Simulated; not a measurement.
# Cu4Si2S6, PBE: a self-consistent calculation at fixed positions

Program: an electronic-structure code (development build), plane waves with its own PAW datasets. The cell is a known structure type with other elements put in, then strained and with its atoms displaced. It was generated, and needn't be a real material.

## Input

Lengths are in Å, energies in eV and positions fractional. Keys for the starting density, mixing and convergence are left out.

```yaml
crystal:
  lattice:
    - [6.406848, 0.015131, -0.036263]
    - [3.190168, -5.520214, 0.021926]
    - [2.068647, 0.048165, -6.052714]
  atoms:
    - { symbol: Cu, position: [0.889096, 0.172289, 0.555102] }
    - { symbol: Cu, position: [0.072345, 0.818351, 0.008374] }
    - { symbol: Cu, position: [0.242368, 0.512139, 0.517222] }
    - { symbol: Cu, position: [0.744284, 0.541742, 0.996698] }
    - { symbol: Si, position: [0.621183, 0.802193, 0.463198] }
    - { symbol: Si, position: [0.468022, 0.145925, 0.942734] }
    - { symbol: S, position: [0.317685, 0.166602, 0.357432] }
    - { symbol: S, position: [0.435581, 0.876027, 0.880233] }
    - { symbol: S, position: [0.629654, 0.463543, 0.383641] }
    - { symbol: S, position: [0.136097, 0.490738, 0.890457] }
    - { symbol: S, position: [0.960526, 0.812588, 0.361006] }
    - { symbol: S, position: [0.821036, 0.14138, 0.863003] }
kpoints:
  mp_grid: { grid: [4, 3, 3], shift: [0.5, 0.0, 0.5] }
magnetization:
  spin_polarized: false
scf:
  occupations: { method: fermi_dirac }
  lower_state_search: "off"
hamiltonian:
  pseudopotentials: { kind: paw }
  xc: pbe
basis:
  ecutwfc: 420
```

## Result

- Free energy: -33187.4168 eV per cell, -2765.6181 eV per atom (its zero depends on the PAW datasets)
- Energy extrapolated to zero smearing: -33187.4128 eV per cell
- Valence electrons: 120
- k-points at the start of the run: 18
- Spin: not polarised

Electrons near each atom are the smooth valence density's integral over a sphere (radii in Å: Cu 1.40, Si 1.40, S 1.32). The spheres may overlap, only waves up to 11 Å⁻¹ are summed, and the values aren't ionic charges.

| Atom | Electrons |
|---|---|
| Cu 1 | 19.16 |
| Cu 2 | 19.15 |
| Cu 3 | 18.90 |
| Cu 4 | 18.60 |
| Si 5 | 3.47 |
| Si 6 | 3.97 |
| S 7 | 5.32 |
| S 8 | 5.64 |
| S 9 | 5.51 |
| S 10 | 5.64 |
| S 11 | 5.65 |
| S 12 | 6.02 |

Long-wave Fourier components of the smooth valence density, as the integral over the cell of the density times exp(-iG·r), in electrons:

| h k l | d, Å | Re | Im |
|---|---|---|---|
| 0 0 1 | 6.040 | 1.71 | 6.96 |
| 0 1 0 | 5.527 | -15.2 | 5.21 |
| 1 1 0 | 5.308 | 21.2 | 7.15 |
| 1 0 0 | 5.307 | 24.9 | 3.93 |
| 1 0 1 | 4.741 | 0.28 | 16.3 |
| 1 1 1 | 4.696 | -5.02 | -9.61 |
| 0 1 -1 | 4.107 | -4.80 | 26.8 |
| 0 1 1 | 4.049 | 8.21 | 29.9 |
| 1 1 -1 | 3.526 | -7.80 | -18.8 |
| 1 0 -1 | 3.506 | 3.94 | 8.52 |
| 2 1 1 | 3.151 | 0.41 | 2.86 |
| 1 2 0 | 3.147 | 2.01 | -3.54 |
| 1 -1 0 | 3.147 | -1.77 | -0.92 |
| 1 0 2 | 3.039 | 21.9 | -8.30 |

This state isn't known to be the ground state.
